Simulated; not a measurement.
# S2MnNi2, r2SCAN +U: a self-consistent calculation at fixed positions

Program: an electronic-structure code (development build), plane waves with its own PAW datasets. The cell is a known structure type with other elements put in, then strained and with its atoms displaced. It was generated, and needn't be a real material.

## Input

Lengths are in Å, energies in eV and positions fractional. Keys for the starting density, mixing and convergence are left out.

```yaml
crystal:
  lattice:
    - [-0.044247, 3.45894, -0.064374]
    - [3.449659, -0.044247, 0.072919]
    - [1.579324, 1.816269, -5.933592]
  atoms:
    - { symbol: S, position: [0.35281, 0.324952, 0.288033] }
    - { symbol: S, position: [0.671726, 0.602818, 0.747433] }
    - { symbol: Mn, position: [0.936455, 0.050437, 0.027349] }
    - { symbol: Ni, position: [0.674923, 0.170483, 0.469919] }
    - { symbol: Ni, position: [0.268504, 0.73513, 0.485109] }
kpoints:
  mp_grid: { grid: [6, 5, 3], shift: [0.5, 0.5, 0.0] }
magnetization:
  spin_polarized: true
scf:
  occupations: { method: fermi_dirac }
hamiltonian:
  pseudopotentials: { kind: paw }
  xc: r2scan
  hubbard:
    projectors: atomic
    sites:
      - { species: Mn, l: d, u_eff: 6.69 }
      - { species: Ni, l: d, u_eff: 5.03 }
basis:
  ecutwfc: 500
```

## Result

- Free energy: -17400.6247 eV per cell, -3480.1249 eV per atom (its zero depends on the PAW datasets)
- Energy extrapolated to zero smearing: -17400.5954 eV per cell
- Valence electrons: 63
- k-points at the start of the run: 45
- Spin: collinear
- Total spin moment of the cell: about 3.6 μB

Electrons near each atom are the smooth valence density's integral over a sphere (radii in Å: S 1.32, Mn 1.40, Ni 1.38). The spheres may overlap, only waves up to 11 Å⁻¹ are summed, and the values aren't ionic charges. The spin moments are the program's own, from other spheres that don't overlap.

| Atom | Electrons | Spin moment, μB |
|---|---|---|
| S 1 | 6.42 | -0.05 |
| S 2 | 5.54 | -0.08 |
| Mn 3 | 13.61 | 4.61 |
| Ni 4 | 18.96 | -0.31 |
| Ni 5 | 18.76 | -0.83 |

Long-wave Fourier components of the smooth valence density, as its integral over the cell times exp(-iG·r), in electrons:

| h k l | d, Å | Re | Im |
|---|---|---|---|
| 0 0 1 | 5.931 | -21.1 | -6.77 |
| 1 0 1 | 3.351 | 15.0 | 6.34 |
| 0 1 0 | 3.347 | 11.9 | -2.69 |
| 1 0 0 | 3.287 | -1.62 | 3.07 |
| 0 1 1 | 3.274 | -1.11 | -8.52 |
| 0 0 2 | 2.966 | 30.6 | 5.36 |
| 0 1 -1 | 2.653 | 8.70 | -0.78 |
| 1 0 2 | 2.650 | 3.44 | -4.66 |
| 1 0 -1 | 2.557 | 17.3 | 5.32 |
| 0 1 2 | 2.547 | 16.5 | -1.65 |
| 1 -1 0 | 2.471 | -14.3 | 7.80 |
| 1 1 1 | 2.411 | -4.81 | -12.7 |
| 1 -1 1 | 2.327 | 30.8 | 5.09 |
| 1 -1 -1 | 2.237 | 26.9 | 0.77 |

This state isn't known to be the ground state.
